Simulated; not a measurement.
# Bi4Os3, a composed functional: a self-consistent calculation at fixed positions

Program: an electronic-structure code (development build), plane waves with its own PAW datasets. The cell is a known structure type with other elements put in, at an estimated volume. It was generated, and needn't be a real material.

## Input

Lengths are in Å, energies in eV and positions fractional. Keys for the starting density, mixing and convergence are left out.

```yaml
crystal:
  lattice:
    - [3.99932095, 0.0, 0.0]
    - [-1.99966047, 3.4635143, 0.0]
    - [-1.99966047, 1.15450146, 12.54576488]
  atoms:
    - { symbol: Bi, position: [0.71717, 0.28283, 0.1515] }
    - { symbol: Bi, position: [0.28283, 0.71717, 0.8485] }
    - { symbol: Bi, position: [0.146, 0.854, 0.438] }
    - { symbol: Bi, position: [0.854, 0.146, 0.562] }
    - { symbol: Os, position: [0.0, 0.0, 0.0] }
    - { symbol: Os, position: [0.42603, 0.57397, 0.2781] }
    - { symbol: Os, position: [0.57397, 0.42603, 0.7219] }
kpoints:
  mp_grid: { grid: [5, 5, 2], shift: [0.5, 0.5, 0.0] }
magnetization:
  spin_polarized: false
scf:
  occupations: { method: cold, width: 0.2114 }
  lower_state_search: "off"
hamiltonian:
  pseudopotentials: { kind: paw }
  xc:
    exchange: { pbe: { weight: 1.0, kappa: 0.464, mu: 0.1097 } }
    correlation: lyp
basis:
  ecutwfc: 420
```

## Result

- Free energy: -82287.4905 eV per cell, -11755.3558 eV per atom (its zero depends on the PAW datasets)
- Energy extrapolated to zero smearing: -82287.4877 eV per cell
- Valence electrons: 108
- k-points at the start of the run: 18
- Spin: not polarised

Electrons near each atom are the smooth valence density's integral over a sphere (radii in Å: Bi 1.40, Os 1.40). The spheres may overlap, only waves up to 11 Å⁻¹ are summed, and the values aren't ionic charges.

| Atom | Electrons |
|---|---|
| Bi 1 | 12.90 |
| Bi 2 | 12.90 |
| Bi 3 | 13.02 |
| Bi 4 | 13.02 |
| Os 5 | 14.47 |
| Os 6 | 14.61 |
| Os 7 | 14.61 |

Long-wave Fourier components of the smooth valence density, as its integral over the cell times exp(-iG·r), in electrons:

| h k l | d, Å | Re | Im |
|---|---|---|---|
| 0 0 1 | 12.546 | 0.15 | 0.00 |
| 0 0 2 | 6.273 | -2.58 | 0.00 |
| 0 0 3 | 4.182 | -4.38 | 0.00 |
| 1 0 0 | 3.449 | -0.89 | 0.00 |
| 1 -1 -1 | 3.449 | -0.89 | 0.00 |
| 0 1 0 | 3.449 | -0.89 | 0.00 |
| 1 0 -1 | 3.406 | 1.48 | 0.00 |
| 1 -1 0 | 3.406 | 1.49 | 0.00 |
| 0 1 1 | 3.406 | 1.48 | 0.00 |
| 1 0 1 | 3.250 | 1.03 | 0.00 |
| 0 1 -1 | 3.250 | 1.03 | 0.00 |
| 1 -1 -2 | 3.250 | 1.03 | 0.00 |
| 0 1 2 | 3.146 | 6.33 | 0.00 |
| 1 0 -2 | 3.146 | 6.33 | 0.00 |

This state isn't known to be the ground state.
